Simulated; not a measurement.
# CdRb2Se2O6, a composed functional: a self-consistent calculation at fixed positions

Program: an electronic-structure code (development build), plane waves with its own PAW datasets. The cell matches entry 1560328 of the Crystallography Open Database, at 1.002 times its volume per atom.

## Input

Lengths are in Å, energies in eV and positions fractional. Keys for the starting density, mixing and convergence are left out.

```yaml
crystal:
  lattice:
    - [2.87726075, 1.66118864, 6.56098311]
    - [-2.87726075, 1.66118864, 6.56098311]
    - [0.0, -3.32237728, 6.56098311]
  atoms:
    - { symbol: Cd, position: [0.0, 0.0, 0.0] }
    - { symbol: Rb, position: [0.8038, 0.8037, 0.8038] }
    - { symbol: Rb, position: [0.1962, 0.1963, 0.1962] }
    - { symbol: Se, position: [0.62695, 0.62685, 0.62695] }
    - { symbol: Se, position: [0.37305, 0.37315, 0.37305] }
    - { symbol: O, position: [0.74441, 0.28321, 0.74441] }
    - { symbol: O, position: [0.74441, 0.74441, 0.28321] }
    - { symbol: O, position: [0.28321, 0.74441, 0.74441] }
    - { symbol: O, position: [0.25559, 0.71679, 0.25559] }
    - { symbol: O, position: [0.71679, 0.25559, 0.25559] }
    - { symbol: O, position: [0.25559, 0.25559, 0.71679] }
kpoints:
  mp_grid: { grid: [4, 4, 4], shift: [0.5, 0.5, 0.5] }
magnetization:
  spin_polarized: false
scf:
  occupations: { method: cold, width: 0.1271 }
  lower_state_search: "off"
hamiltonian:
  pseudopotentials: { kind: paw }
  xc: { exchange: slater, correlation: pbe }
basis:
  ecutwfc: 420
```

## Result

- Free energy: -28294.5652 eV per cell, -2572.2332 eV per atom (its zero depends on the PAW datasets)
- Energy extrapolated to zero smearing: -28294.5652 eV per cell
- Valence electrons: 106
- k-points at the start of the run: 20
- Spin: not polarised

Electrons near each atom are the smooth valence density's integral over a sphere (radii in Å: Cd 1.40, Rb 1.40, Se 1.40, O 0.95). The spheres may overlap, only waves up to 11 Å⁻¹ are summed, and the values aren't ionic charges.

| Atom | Electrons |
|---|---|
| Cd 1 | 18.67 |
| Rb 2 | 7.43 |
| Rb 3 | 7.43 |
| Se 4 | 16.98 |
| Se 5 | 16.98 |
| O 6 | 5.68 |
| O 7 | 5.68 |
| O 8 | 5.68 |
| O 9 | 5.68 |
| O 10 | 5.68 |
| O 11 | 5.68 |

Long-wave Fourier components of the smooth valence density, as its integral over the cell times exp(-iG·r), in electrons:

| h k l | d, Å | Re | Im |
|---|---|---|---|
| 1 1 1 | 6.561 | 31.3 | 0.00 |
| 0 0 1 | 4.831 | -0.51 | 0.00 |
| 1 0 0 | 4.831 | -0.51 | 0.00 |
| 0 1 0 | 4.831 | -0.53 | 0.00 |
| 0 1 1 | 4.446 | 16.5 | 0.00 |
| 1 1 0 | 4.446 | 16.5 | 0.00 |
| 1 0 1 | 4.446 | 16.5 | 0.00 |
| 1 1 2 | 3.502 | -16.3 | 0.00 |
| 2 1 1 | 3.502 | -16.3 | 0.00 |
| 1 2 1 | 3.502 | -16.3 | 0.00 |
| 2 2 2 | 3.280 | -6.98 | 0.00 |
| 1 2 2 | 3.089 | 41.2 | 0.00 |
| 2 2 1 | 3.089 | 41.2 | 0.00 |
| 2 1 2 | 3.089 | 41.2 | 0.00 |

This state isn't known to be the ground state.
